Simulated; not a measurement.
# Hf2Si2Se2, r2SCAN: a self-consistent calculation at fixed positions

Program: an electronic-structure code (development build), plane waves with its own PAW datasets. The cell is strained, with displaced atoms. It was generated, and needn't be a real material.

## Input

Lengths are in Å, energies in eV and positions fractional. Keys for the starting density, mixing and convergence are left out.

```yaml
crystal:
  lattice:
    - [3.601141, 0.000799, 0.105842]
    - [0.000799, 3.655441, -0.021586]
    - [0.24259, -0.049476, 8.262565]
  atoms:
    - { symbol: Hf, position: [0.999822, 0.510377, 0.267053] }
    - { symbol: Hf, position: [0.541025, 0.000567, 0.732092] }
    - { symbol: Si, position: [0.97026, 0.033025, 0.016958] }
    - { symbol: Si, position: [0.524302, 0.495019, 0.009924] }
    - { symbol: Se, position: [0.002414, 0.502434, 0.640968] }
    - { symbol: Se, position: [0.475079, 0.012006, 0.404222] }
kpoints:
  mp_grid: { grid: [5, 5, 2], shift: [0.5, 0.0, 0.0] }
magnetization:
  spin_polarized: false
scf:
  occupations: { method: fermi_dirac }
  lower_state_search: "off"
hamiltonian:
  pseudopotentials: { kind: paw }
  xc: r2scan
basis:
  ecutwfc: 500
```

## Result

- Free energy: -43706.2416 eV per cell, -7284.3736 eV per atom (its zero depends on the PAW datasets)
- Energy extrapolated to zero smearing: -43706.2315 eV per cell
- Valence electrons: 92
- k-points at the start of the run: 26
- Spin: not polarised

Electrons near each atom are the smooth valence density's integral over a sphere (radii in Å: Hf 1.40, Si 1.40, Se 1.40). The spheres may overlap, only waves up to 11 Å⁻¹ are summed, and the values aren't ionic charges.

| Atom | Electrons |
|---|---|
| Hf 1 | 23.95 |
| Hf 2 | 24.05 |
| Si 3 | 3.57 |
| Si 4 | 3.56 |
| Se 5 | 15.39 |
| Se 6 | 15.29 |

Long-wave Fourier components of the smooth valence density, as its integral over the cell times exp(-iG·r), in electrons:

| h k l | d, Å | Re | Im |
|---|---|---|---|
| 0 0 1 | 8.251 | -20.5 | 2.54 |
| 0 0 2 | 4.126 | -34.0 | -1.53 |
| 0 1 0 | 3.655 | -0.03 | 0.04 |
| 1 0 0 | 3.596 | 0.78 | 3.47 |
| 1 0 1 | 3.370 | -3.43 | -19.3 |
| 0 1 -1 | 3.357 | -2.95 | -21.1 |
| 0 1 1 | 3.327 | -1.76 | 21.3 |
| 1 0 -1 | 3.228 | 7.56 | 21.8 |
| 1 0 2 | 2.793 | -3.99 | -17.3 |
| 0 1 -2 | 2.752 | 5.12 | -14.1 |
| 0 0 3 | 2.751 | 23.4 | -5.56 |
| 0 1 2 | 2.720 | 6.25 | 11.0 |
| 1 0 -2 | 2.635 | -8.36 | 8.08 |
| 1 1 0 | 2.565 | -48.6 | 4.42 |

This state isn't known to be the ground state.
